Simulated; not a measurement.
# Li2GeFO6, PBE: a self-consistent calculation at fixed positions

Program: an electronic-structure code (development build), plane waves with its own PAW datasets. The cell is a known structure type with other elements put in, then strained and with its atoms displaced. It was generated, and needn't be a real material.

## Input

Lengths are in Å, energies in eV and positions fractional. Keys for the starting density, mixing and convergence are left out.

```yaml
crystal:
  lattice:
    - [2.291168, 3.911498, -0.027685]
    - [-2.27248, 3.900709, 0.025821]
    - [-0.057404, -2.605098, 4.384182]
  atoms:
    - { symbol: Li, position: [0.291532, 0.30902, 0.897673] }
    - { symbol: Li, position: [0.029471, 0.020962, 0.077411] }
    - { symbol: Ge, position: [0.499353, 0.512354, 0.5333] }
    - { symbol: F, position: [0.829206, 0.819932, 0.483389] }
    - { symbol: O, position: [0.853791, 0.629305, 0.717182] }
    - { symbol: O, position: [0.234883, 0.864814, 0.714764] }
    - { symbol: O, position: [0.625431, 0.227776, 0.728332] }
    - { symbol: O, position: [0.109045, 0.442916, 0.275477] }
    - { symbol: O, position: [0.711525, 0.111601, 0.269759] }
    - { symbol: O, position: [0.45039, 0.733174, 0.285274] }
kpoints:
  mp_grid: { grid: [5, 5, 4], shift: [0.0, 0.5, 0.5] }
magnetization:
  spin_polarized: false
scf:
  occupations: { method: gaussian, width: 0.2796 }
  lower_state_search: "off"
hamiltonian:
  pseudopotentials: { kind: paw }
  xc: pbe
basis:
  ecutwfc: 420
```

## Result

- Free energy: -8897.4753 eV per cell, -889.7475 eV per atom (its zero depends on the PAW datasets)
- Energy extrapolated to zero smearing: -8897.3495 eV per cell
- Valence electrons: 63
- k-points at the start of the run: 50
- Spin: not polarised

Electrons near each atom are the smooth valence density's integral over a sphere (radii in Å: Li 1.40, Ge 1.40, F 0.96, O 0.95). The spheres may overlap, only waves up to 11 Å⁻¹ are summed, and the values aren't ionic charges.

| Atom | Electrons |
|---|---|
| Li 1 | 4.04 |
| Li 2 | 4.29 |
| Ge 3 | 17.20 |
| F 4 | 6.59 |
| O 5 | 5.74 |
| O 6 | 5.77 |
| O 7 | 5.71 |
| O 8 | 5.62 |
| O 9 | 5.55 |
| O 10 | 5.60 |

Long-wave Fourier components of the smooth valence density, as its integral over the cell times exp(-iG·r), in electrons:

| h k l | d, Å | Re | Im |
|---|---|---|---|
| 0 0 1 | 4.383 | -18.6 | 2.02 |
| 0 1 0 | 3.788 | -7.66 | 5.99 |
| 1 0 0 | 3.760 | -8.45 | 5.06 |
| 1 1 -1 | 3.745 | -7.43 | -6.01 |
| 1 0 -1 | 3.416 | 9.78 | -4.64 |
| 1 1 0 | 3.357 | 8.75 | 5.97 |
| 0 1 -1 | 3.345 | 9.94 | -6.56 |
| 0 1 1 | 2.547 | 7.14 | -8.91 |
| 1 1 -2 | 2.515 | 7.17 | 8.30 |
| 1 0 1 | 2.501 | 7.18 | -7.00 |
| 1 -1 0 | 2.281 | 5.51 | 0.88 |
| 2 1 -1 | 2.266 | 5.35 | 0.96 |
| 1 2 -1 | 2.257 | 5.82 | 1.27 |
| 1 0 -2 | 2.209 | -4.35 | 0.10 |

This state isn't known to be the ground state.
